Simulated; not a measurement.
# Mg2Sn2, a composed functional: a self-consistent calculation at fixed positions

Program: an electronic-structure code (development build), plane waves with its own PAW datasets. The cell is a known structure type with other elements put in, at an estimated volume. It was generated, and needn't be a real material.

## Input

Lengths are in Å, energies in eV and positions fractional. Keys for the starting density, mixing and convergence are left out.

```yaml
crystal:
  lattice:
    - [4.629234, 0.0, 0.0]
    - [0.0, 4.629234, 0.0]
    - [0.0, 0.0, 4.439213]
  atoms:
    - { symbol: Mg, position: [0.0, 0.5, 0.5] }
    - { symbol: Mg, position: [0.5, 0.0, 0.5] }
    - { symbol: Sn, position: [0.0, 0.0, 0.0] }
    - { symbol: Sn, position: [0.5, 0.5, 0.0] }
kpoints:
  mp_grid: { grid: [4, 4, 4], shift: [0.0, 0.0, 0.5] }
magnetization:
  spin_polarized: false
scf:
  occupations: { method: fermi_dirac }
  lower_state_search: "off"
hamiltonian:
  pseudopotentials: { kind: paw }
  xc: { exchange: { rpw86: 0.73, rpbe: 0.27 }, correlation: pbe }
basis:
  ecutwfc: 420
```

## Result

- Free energy: -15988.8185 eV per cell, -3997.2046 eV per atom (its zero depends on the PAW datasets)
- Energy extrapolated to zero smearing: -15988.7937 eV per cell
- Valence electrons: 48
- k-points at the start of the run: 12
- Spin: not polarised

Electrons near each atom are the smooth valence density's integral over a sphere (radii in Å: Mg 1.40, Sn 1.40). The spheres may overlap, only waves up to 11 Å⁻¹ are summed, and the values aren't ionic charges.

| Atom | Electrons |
|---|---|
| Mg 1 | 8.85 |
| Mg 2 | 8.85 |
| Sn 3 | 12.24 |
| Sn 4 | 12.24 |

Long-wave Fourier components of the smooth valence density, as its integral over the cell times exp(-iG·r), in electrons:

| h k l | d, Å | Re | Im |
|---|---|---|---|
| 0 0 1 | 4.439 | 4.83 | 0.00 |
| 1 1 0 | 3.273 | 2.89 | 0.00 |
| 1 -1 0 | 3.273 | 2.89 | 0.00 |
| 1 1 1 | 2.635 | 27.6 | 0.00 |
| 1 1 -1 | 2.635 | 27.6 | 0.00 |
| 1 -1 1 | 2.635 | 27.6 | 0.00 |
| 1 -1 -1 | 2.635 | 27.6 | 0.00 |
| 0 2 0 | 2.315 | 24.9 | 0.00 |
| 2 0 0 | 2.315 | 24.9 | 0.00 |
| 0 0 2 | 2.220 | 24.0 | 0.00 |
| 0 2 1 | 2.052 | -0.95 | 0.00 |
| 0 2 -1 | 2.052 | -0.95 | 0.00 |
| 2 0 1 | 2.052 | -0.95 | 0.00 |
| 2 0 -1 | 2.052 | -0.95 | 0.00 |

This state isn't known to be the ground state.
